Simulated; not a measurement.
# N4S4Sr2C4, RPBE: a self-consistent calculation at fixed positions

Program: an electronic-structure code (development build), plane waves with its own PAW datasets. The cell is disordered. It was generated, and needn't be a real material.

## Input

Lengths are in Å, energies in eV and positions fractional. Keys for the starting density, mixing and convergence are left out.

```yaml
crystal:
  lattice:
    - [6.991033, -0.246803, 0.130501]
    - [-0.406581, 5.783724, -0.472872]
    - [0.313456, 0.02696, 7.441638]
  atoms:
    - { symbol: "N", position: [0.502284, 0.536739, 0.605901] }
    - { symbol: "N", position: [0.468536, 0.543911, 0.950121] }
    - { symbol: "N", position: [0.956536, 0.895918, 0.71713] }
    - { symbol: "N", position: [0.752919, 0.579568, 0.778712] }
    - { symbol: S, position: [0.08636, 0.310131, 0.704347] }
    - { symbol: S, position: [0.829534, 0.515641, 0.447987] }
    - { symbol: S, position: [0.037617, 0.66115, 0.961669] }
    - { symbol: S, position: [0.036216, 0.130041, 0.040363] }
    - { symbol: Sr, position: [0.46215, 0.030173, 0.814688] }
    - { symbol: Sr, position: [0.321964, 0.792703, 0.311685] }
    - { symbol: C, position: [0.709986, 0.07693, 0.445342] }
    - { symbol: C, position: [0.031903, 0.180593, 0.37987] }
    - { symbol: C, position: [0.836125, 0.823617, 0.225312] }
    - { symbol: C, position: [0.700244, 0.203668, 0.160633] }
kpoints:
  mp_grid: { grid: [3, 3, 3], shift: [0.5, 0.5, 0.5] }
magnetization:
  spin_polarized: false
scf:
  occupations: { method: fermi_dirac, width: 0.0142 }
  lower_state_search: "off"
hamiltonian:
  pseudopotentials: { kind: paw }
  xc: rpbe
basis:
  ecutwfc: 420
```

## Result

- Free energy: -13240.3365 eV per cell, -945.7383 eV per atom (its zero depends on the PAW datasets)
- Energy extrapolated to zero smearing: -13240.3322 eV per cell
- Valence electrons: 80
- k-points at the start of the run: 14
- Spin: not polarised

Electrons near each atom are the smooth valence density's integral over a sphere (radii in Å: N 1.02, S 1.32, Sr 1.40, C 1.06). The spheres may overlap, only waves up to 11 Å⁻¹ are summed, and the values aren't ionic charges.

| Atom | Electrons |
|---|---|
| N 1 | 4.21 |
| N 2 | 4.21 |
| N 3 | 4.16 |
| N 4 | 4.13 |
| S 5 | 4.90 |
| S 6 | 4.81 |
| S 7 | 4.89 |
| S 8 | 4.92 |
| Sr 9 | 7.88 |
| Sr 10 | 7.87 |
| C 11 | 3.03 |
| C 12 | 3.03 |
| C 13 | 2.99 |
| C 14 | 2.97 |

Long-wave Fourier components of the smooth valence density, as the integral over the cell of the density times exp(-iG·r), in electrons:

| h k l | d, Å | Re | Im |
|---|---|---|---|
| 0 0 1 | 7.414 | 1.01 | 6.58 |
| 1 0 0 | 6.947 | 3.91 | 4.60 |
| 0 1 0 | 5.768 | 1.40 | 4.65 |
| 1 0 1 | 5.207 | 0.42 | -7.32 |
| 1 0 -1 | 4.942 | 0.33 | -0.84 |
| 0 1 -1 | 4.727 | 0.17 | 5.91 |
| 1 -1 0 | 4.679 | 0.55 | 0.33 |
| 0 1 1 | 4.396 | 3.47 | -4.23 |
| 1 1 0 | 4.231 | 4.62 | -7.00 |
| 1 -1 1 | 4.140 | 6.65 | 5.36 |
| 1 -1 -1 | 3.796 | -4.40 | -10.5 |
| 1 1 -1 | 3.711 | -0.55 | 13.5 |
| 0 0 2 | 3.707 | -6.36 | 7.56 |
| 1 1 1 | 3.639 | -0.95 | -4.33 |

This state isn't known to be the ground state.
